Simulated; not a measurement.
# PrO2Gd2, LDA: a self-consistent calculation at fixed positions

Program: an electronic-structure code (development build), plane waves with its own PAW datasets. The cell is a known structure type with other elements put in, at an estimated volume. It was generated, and needn't be a real material.

## Input

Lengths are in Å, energies in eV and positions fractional. Keys for the starting density, mixing and convergence are left out.

```yaml
crystal:
  lattice:
    - [3.897333, 0.0, 0.0]
    - [-1.948667, 3.375193, 0.0]
    - [0.0, 0.0, 6.897063]
  atoms:
    - { symbol: Pr, position: [0.0, 0.0, 0.0] }
    - { symbol: O, position: [0.3333, 0.6667, 0.62] }
    - { symbol: O, position: [0.6667, 0.3333, 0.38] }
    - { symbol: Gd, position: [0.3333, 0.6667, 0.29] }
    - { symbol: Gd, position: [0.6667, 0.3333, 0.71] }
kpoints:
  mp_grid: { grid: [5, 5, 3], shift: [0.0, 0.0, 0.5] }
magnetization:
  spin_polarized: false
scf:
  occupations: { method: fermi_dirac }
  lower_state_search: "off"
hamiltonian:
  pseudopotentials: { kind: paw }
  xc: lda
basis:
  ecutwfc: 420
```

## Result

- Free energy: -26107.5601 eV per cell, -5221.5120 eV per atom (its zero depends on the PAW datasets)
- Energy extrapolated to zero smearing: -26106.8275 eV per cell
- Valence electrons: 61
- k-points at the start of the run: 24
- Spin: not polarised

Electrons near each atom are the smooth valence density's integral over a sphere (radii in Å: Pr 1.40, O 0.95, Gd 1.40). The spheres may overlap, only waves up to 11 Å⁻¹ are summed, and the values aren't ionic charges.

| Atom | Electrons |
|---|---|
| Pr 1 | 10.76 |
| O 2 | 5.62 |
| O 3 | 5.62 |
| Gd 4 | 16.17 |
| Gd 5 | 16.17 |

Long-wave Fourier components of the smooth valence density, as its integral over the cell times exp(-iG·r), in electrons:

| h k l | d, Å | Re | Im |
|---|---|---|---|
| 0 0 1 | 6.897 | -5.34 | 0.00 |
| 0 0 2 | 3.449 | -13.3 | 0.00 |
| 1 0 0 | 3.375 | -9.89 | 0.00 |
| 0 1 0 | 3.375 | -9.89 | 0.00 |
| 1 -1 0 | 3.375 | -9.92 | 0.00 |
| 1 0 1 | 3.032 | -0.97 | 0.00 |
| 1 0 -1 | 3.032 | 24.2 | 0.00 |
| 0 1 1 | 3.032 | 24.2 | 0.00 |
| 0 1 -1 | 3.032 | -0.97 | 0.00 |
| 1 -1 1 | 3.032 | 24.2 | 0.00 |
| 1 -1 -1 | 3.032 | -0.96 | 0.00 |
| 1 0 2 | 2.412 | 11.6 | 0.00 |
| 1 0 -2 | 2.412 | 10.6 | 0.00 |
| 0 1 2 | 2.412 | 10.6 | 0.00 |

This state isn't known to be the ground state.
